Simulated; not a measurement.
# H2Y2Ga, r2SCAN: a self-consistent calculation at fixed positions

Program: an electronic-structure code (development build), plane waves with its own PAW datasets. The cell is a known structure type with other elements put in, at an estimated volume. It was generated, and needn't be a real material.

## Input

Lengths are in Å, energies in eV and positions fractional. Keys for the starting density, mixing and convergence are left out.

```yaml
crystal:
  lattice:
    - [1.940916, 3.361762, 0.0]
    - [-1.940916, 3.361762, 0.0]
    - [0.0, 0.0, 6.368451]
  atoms:
    - { symbol: H, position: [0.3333, 0.3334, 0.607] }
    - { symbol: H, position: [0.6667, 0.6666, 0.393] }
    - { symbol: "Y", position: [0.3333, 0.3334, 0.2265] }
    - { symbol: "Y", position: [0.6667, 0.6666, 0.7735] }
    - { symbol: Ga, position: [0.0, 0.0, 0.0] }
kpoints:
  mp_grid: { grid: [5, 5, 3], shift: [0.0, 0.0, 0.5] }
magnetization:
  spin_polarized: false
scf:
  occupations: { method: gaussian, width: 0.0159 }
  lower_state_search: "off"
hamiltonian:
  pseudopotentials: { kind: paw }
  xc: r2scan
basis:
  ecutwfc: 500
```

## Result

- Free energy: -11542.9221 eV per cell, -2308.5844 eV per atom (its zero depends on the PAW datasets)
- Energy extrapolated to zero smearing: -11542.9215 eV per cell
- Valence electrons: 37
- k-points at the start of the run: 24
- Spin: not polarised

Electrons near each atom are the smooth valence density's integral over a sphere (radii in Å: H 0.66, Y 1.40, Ga 1.40). The spheres may overlap, only waves up to 11 Å⁻¹ are summed, and the values aren't ionic charges.

| Atom | Electrons |
|---|---|
| H 1 | 0.64 |
| H 2 | 0.64 |
| Y 3 | 8.97 |
| Y 4 | 8.97 |
| Ga 5 | 12.60 |

Long-wave Fourier components of the smooth valence density, as its integral over the cell times exp(-iG·r), in electrons:

| h k l | d, Å | Re | Im |
|---|---|---|---|
| 0 0 1 | 6.369 | 13.1 | 0.00 |
| 0 1 0 | 3.362 | 3.03 | 0.00 |
| 1 0 0 | 3.362 | 3.04 | 0.00 |
| 1 1 0 | 3.362 | 3.04 | 0.00 |
| 0 0 2 | 3.184 | -0.89 | 0.00 |
| 0 1 1 | 2.973 | 0.91 | 0.00 |
| 0 1 -1 | 2.973 | 17.0 | 0.00 |
| 1 0 1 | 2.973 | 0.91 | 0.00 |
| 1 0 -1 | 2.973 | 17.0 | 0.00 |
| 1 1 1 | 2.973 | 17.0 | 0.00 |
| 1 1 -1 | 2.973 | 0.91 | 0.00 |
| 0 1 2 | 2.312 | 8.22 | 0.00 |
| 0 1 -2 | 2.312 | 13.8 | 0.00 |
| 1 0 2 | 2.312 | 8.21 | 0.00 |

This state isn't known to be the ground state.
